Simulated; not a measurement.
# O8Cu4Ag4, PBE: a self-consistent calculation at fixed positions

Program: an electronic-structure code (development build), plane waves with its own PAW datasets. The cell matches entry 1509290 of the Crystallography Open Database, at 1.030 times its volume per atom.

## Input

Lengths are in Å, energies in eV and positions fractional. Keys for the starting density, mixing and convergence are left out.

```yaml
crystal:
  lattice:
    - [4.01598612, 0.0, 5.8325511]
    - [0.0, 2.83363052, 0.0]
    - [7.83008794, 0.0, -5.8325511]
  atoms:
    - { symbol: O, position: [0.3265, 0.504, 0.9704] }
    - { symbol: O, position: [0.8265, 0.504, 0.4704] }
    - { symbol: O, position: [0.4235, 0.004, 0.2796] }
    - { symbol: O, position: [0.9235, 0.004, 0.7796] }
    - { symbol: O, position: [0.1735, 0.496, 0.5296] }
    - { symbol: O, position: [0.6735, 0.496, 0.0296] }
    - { symbol: O, position: [0.0765, 0.996, 0.2204] }
    - { symbol: O, position: [0.5765, 0.996, 0.7204] }
    - { symbol: Cu, position: [0.0, 0.0, 0.5] }
    - { symbol: Cu, position: [0.5, 0.0, 0.0] }
    - { symbol: Cu, position: [0.25, 0.5, 0.25] }
    - { symbol: Cu, position: [0.75, 0.5, 0.75] }
    - { symbol: Ag, position: [0.0, 0.0, 0.0] }
    - { symbol: Ag, position: [0.5, 0.0, 0.5] }
    - { symbol: Ag, position: [0.25, 0.5, 0.75] }
    - { symbol: Ag, position: [0.75, 0.5, 0.25] }
kpoints:
  mp_grid: { grid: [3, 6, 2], shift: [0.5, 0.0, 0.0] }
magnetization:
  spin_polarized: true
scf:
  occupations: { method: fermi_dirac, width: 0.0682 }
hamiltonian:
  pseudopotentials: { kind: paw }
  xc: pbe
basis:
  ecutwfc: 420
```

## Result

- Free energy: -61387.9827 eV per cell, -3836.7489 eV per atom (its zero depends on the PAW datasets)
- Energy extrapolated to zero smearing: -61387.9489 eV per cell
- Valence electrons: 200
- k-points at the start of the run: 16
- Spin: collinear, with every site's spin moment under 0.01 μB

Electrons near each atom are the smooth valence density's integral over a sphere (radii in Å: O 0.95, Cu 1.40, Ag 1.40). The spheres may overlap, only waves up to 11 Å⁻¹ are summed, and the values aren't ionic charges.

| Atom | Electrons |
|---|---|
| O 1 | 5.58 |
| O 2 | 5.58 |
| O 3 | 5.58 |
| O 4 | 5.58 |
| O 5 | 5.58 |
| O 6 | 5.58 |
| O 7 | 5.58 |
| O 8 | 5.58 |
| Cu 9 | 19.35 |
| Cu 10 | 19.35 |
| Cu 11 | 19.35 |
| Cu 12 | 19.35 |
| Ag 13 | 17.95 |
| Ag 14 | 17.95 |
| Ag 15 | 17.95 |
| Ag 16 | 17.95 |

Long-wave Fourier components of the smooth valence density, as its integral over the cell times exp(-iG·r), in electrons:

| h k l | d, Å | Re | Im |
|---|---|---|---|
| 1 0 1 | 5.630 | -15.4 | 0.00 |
| 1 0 -3 | 2.998 | -37.2 | 0.00 |
| 2 0 -2 | 2.916 | 98.0 | 0.00 |
| 2 0 2 | 2.815 | 75.9 | 0.00 |
| 1 1 -1 | 2.549 | 10.1 | 0.00 |
| 1 -1 -1 | 2.549 | 10.1 | 0.00 |
| 1 1 1 | 2.531 | 0.75 | 0.00 |
| 1 -1 1 | 2.531 | -0.75 | 0.00 |
| 0 1 2 | 2.450 | 66.5 | 0.00 |
| 0 1 -2 | 2.450 | 66.5 | 0.00 |
| 0 0 4 | 2.439 | 116 | 0.00 |
| 3 0 -1 | 2.312 | 18.1 | 0.00 |
| 2 1 0 | 2.212 | 103 | 0.00 |
| 2 -1 0 | 2.212 | 103 | 0.00 |

This state isn't known to be the ground state.
